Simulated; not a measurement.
# V2Mn4O12, PBE +U: a self-consistent calculation at fixed positions

Program: an electronic-structure code (development build), plane waves with its own PAW datasets. The cell is a known structure type with other elements put in, at an estimated volume. It was generated, and needn't be a real material.

## Input

Lengths are in Å, energies in eV and positions fractional. Keys for the starting density, mixing and convergence are left out.

```yaml
crystal:
  lattice:
    - [4.61558039, 1.74929311, 0.0]
    - [7.04286838, -1.74929311, -6.1462907]
    - [2.42728799, 3.49858621, -6.1462907]
  atoms:
    - { symbol: V, position: [0.0, 0.0, 0.0], spin: 2.0 }
    - { symbol: V, position: [0.5, 0.5, 0.5], spin: 2.0 }
    - { symbol: Mn, position: [0.386, 0.2266, 0.4288], spin: 4.5 }
    - { symbol: Mn, position: [0.886, 0.7266, 0.9288], spin: -4.5 }
    - { symbol: Mn, position: [0.1225, 0.2649, 0.0797], spin: -4.5 }
    - { symbol: Mn, position: [0.6225, 0.7649, 0.5797], spin: -4.5 }
    - { symbol: O, position: [0.0455, 0.2625, 0.6275] }
    - { symbol: O, position: [0.5455, 0.7625, 0.1275] }
    - { symbol: O, position: [0.4735, 0.2185, 0.8915] }
    - { symbol: O, position: [0.9735, 0.7185, 0.3915] }
    - { symbol: O, position: [0.0925, 0.8375, 0.8855] }
    - { symbol: O, position: [0.5925, 0.3375, 0.3855] }
    - { symbol: O, position: [0.4205, 0.6495, 0.6275] }
    - { symbol: O, position: [0.9205, 0.1495, 0.1275] }
    - { symbol: O, position: [0.328, 0.056, 0.38] }
    - { symbol: O, position: [0.828, 0.556, 0.88] }
    - { symbol: O, position: [0.188, 0.428, 0.136] }
    - { symbol: O, position: [0.688, 0.928, 0.636] }
kpoints:
  mp_grid: { grid: [5, 3, 4], shift: [0.5, 0.0, 0.5] }
magnetization:
  spin_polarized: true
scf:
  occupations: { method: fermi_dirac, width: 0.1105 }
hamiltonian:
  pseudopotentials: { kind: paw }
  xc: pbe
  hubbard:
    projectors: all-electron-ortho-atomic
    sites:
      - { species: Mn, l: d, u_eff: 2.1 }
      - { species: V, l: d, u_eff: 3.27 }
basis:
  ecutwfc: 420
```

## Result

- Free energy: -28217.1634 eV per cell, -1567.6202 eV per atom (its zero depends on the PAW datasets)
- Energy extrapolated to zero smearing: -28217.0299 eV per cell
- Valence electrons: 158
- k-points at the start of the run: 30
- Spin: collinear
- Total spin moment of the cell: about -14.0 μB

Electrons near each atom are the smooth valence density's integral over a sphere (radii in Å: V 1.40, Mn 1.40, O 0.95). The spheres may overlap, only waves up to 11 Å⁻¹ are summed, and the values aren't ionic charges. The spin moments are the program's own, from other spheres that don't overlap.

| Atom | Electrons | Spin moment, μB |
|---|---|---|
| V 1 | 12.14 | -1.66 |
| V 2 | 12.14 | -1.66 |
| Mn 3 | 16.56 | -2.07 |
| Mn 4 | 16.56 | -2.07 |
| Mn 5 | 16.56 | -2.07 |
| Mn 6 | 16.56 | -2.07 |
| O 7 | 5.73 | 0.04 |
| O 8 | 5.73 | 0.04 |
| O 9 | 5.73 | 0.04 |
| O 10 | 5.73 | 0.04 |
| O 11 | 5.73 | 0.07 |
| O 12 | 5.73 | 0.07 |
| O 13 | 5.73 | 0.07 |
| O 14 | 5.73 | 0.07 |
| O 15 | 5.71 | 0.08 |
| O 16 | 5.71 | 0.08 |
| O 17 | 5.71 | 0.08 |
| O 18 | 5.71 | 0.08 |

Long-wave Fourier components of the smooth valence density, as its integral over the cell times exp(-iG·r), in electrons:

| h k l | d, Å | Re | Im |
|---|---|---|---|
| 0 1 1 | 6.146 | -14.5 | 0.00 |
| 1 2 1 | 4.348 | 18.1 | 0.00 |
| 1 1 0 | 4.293 | -20.7 | 0.00 |
| 1 0 1 | 3.240 | 32.8 | -0.31 |
| 0 1 -1 | 3.240 | 32.8 | 0.31 |
| 1 3 2 | 3.094 | 55.1 | 0.00 |
| 0 2 2 | 3.073 | -0.07 | 0.00 |
| 0 2 0 | 3.046 | -34.7 | -3.50 |
| 1 1 2 | 3.046 | -34.7 | 3.50 |
| 1 0 -1 | 3.035 | 61.9 | 0.00 |
| 1 -1 0 | 2.715 | 39.4 | -1.38 |
| 0 0 2 | 2.715 | 39.4 | -1.38 |
| 0 3 1 | 2.402 | -0.24 | -2.69 |
| 1 2 3 | 2.402 | -0.24 | 2.69 |

This state isn't known to be the ground state.
